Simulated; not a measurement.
# PLu8, PBE: a self-consistent calculation at fixed positions

Program: an electronic-structure code (development build), plane waves with its own PAW datasets. The cell is a crystal's, with a point defect. It was generated, and needn't be a real material.

## Input

Lengths are in Å, energies in eV and positions fractional. Keys for the starting density, mixing and convergence are left out.

```yaml
crystal:
  lattice:
    - [8.501368, -0.092689, 0.269326]
    - [-4.330955, 7.489364, -0.270638]
    - [0.110334, -0.064322, 3.522138]
  atoms:
    - { symbol: P, position: [0.99512, 0.988289, 0.491756] }
    - { symbol: Lu, position: [0.61322, 0.005088, 0.492412] }
    - { symbol: Lu, position: [0.391505, 0.391073, 0.485554] }
    - { symbol: Lu, position: [0.987597, 0.601876, 0.461776] }
    - { symbol: Lu, position: [0.322171, 0.664422, 0.046999] }
    - { symbol: Lu, position: [0.664892, 0.325678, 0.04848] }
    - { symbol: Lu, position: [0.274771, 0.990781, 0.987376] }
    - { symbol: Lu, position: [0.718135, 0.711695, 0.013732] }
    - { symbol: Lu, position: [0.996241, 0.272585, 0.983962] }
kpoints:
  mp_grid: { grid: [3, 3, 5], shift: [0.0, 0.5, 0.0] }
magnetization:
  spin_polarized: false
scf:
  occupations: { method: fermi_dirac }
  lower_state_search: "off"
hamiltonian:
  pseudopotentials: { kind: paw }
  xc: pbe
basis:
  ecutwfc: 420
```

## Result

- Free energy: -118616.4732 eV per cell, -13179.6081 eV per atom (its zero depends on the PAW datasets)
- Energy extrapolated to zero smearing: -118616.3286 eV per cell
- Valence electrons: 205
- k-points at the start of the run: 23
- Spin: not polarised

Electrons near each atom are the smooth valence density's integral over a sphere (radii in Å: P 1.39, Lu 1.40). The spheres may overlap, only waves up to 11 Å⁻¹ are summed, and the values aren't ionic charges.

| Atom | Electrons |
|---|---|
| P 1 | 4.45 |
| Lu 2 | 22.95 |
| Lu 3 | 22.94 |
| Lu 4 | 22.99 |
| Lu 5 | 23.08 |
| Lu 6 | 23.14 |
| Lu 7 | 22.91 |
| Lu 8 | 22.92 |
| Lu 9 | 22.92 |

Long-wave Fourier components of the smooth valence density, as its integral over the cell times exp(-iG·r), in electrons:

| h k l | d, Å | Re | Im |
|---|---|---|---|
| 0 1 0 | 7.438 | -17.3 | -1.03 |
| 1 -1 0 | 7.436 | -18.7 | -1.92 |
| 1 0 0 | 7.309 | -15.2 | 1.94 |
| 1 -2 0 | 4.319 | -14.4 | -1.53 |
| 1 1 0 | 4.245 | -7.04 | -1.36 |
| 2 -1 0 | 4.244 | -8.70 | 2.08 |
| 0 2 0 | 3.719 | -5.42 | -2.98 |
| 2 -2 0 | 3.718 | -3.95 | -0.20 |
| 2 0 0 | 3.655 | -9.29 | 0.51 |
| 0 0 1 | 3.515 | 33.7 | -16.4 |
| 1 -1 1 | 3.271 | -3.24 | 5.35 |
| 0 1 -1 | 3.223 | -2.13 | -8.80 |
| 1 0 1 | 3.214 | 5.92 | 2.17 |
| 0 1 1 | 3.135 | 6.63 | 11.7 |

This state isn't known to be the ground state.
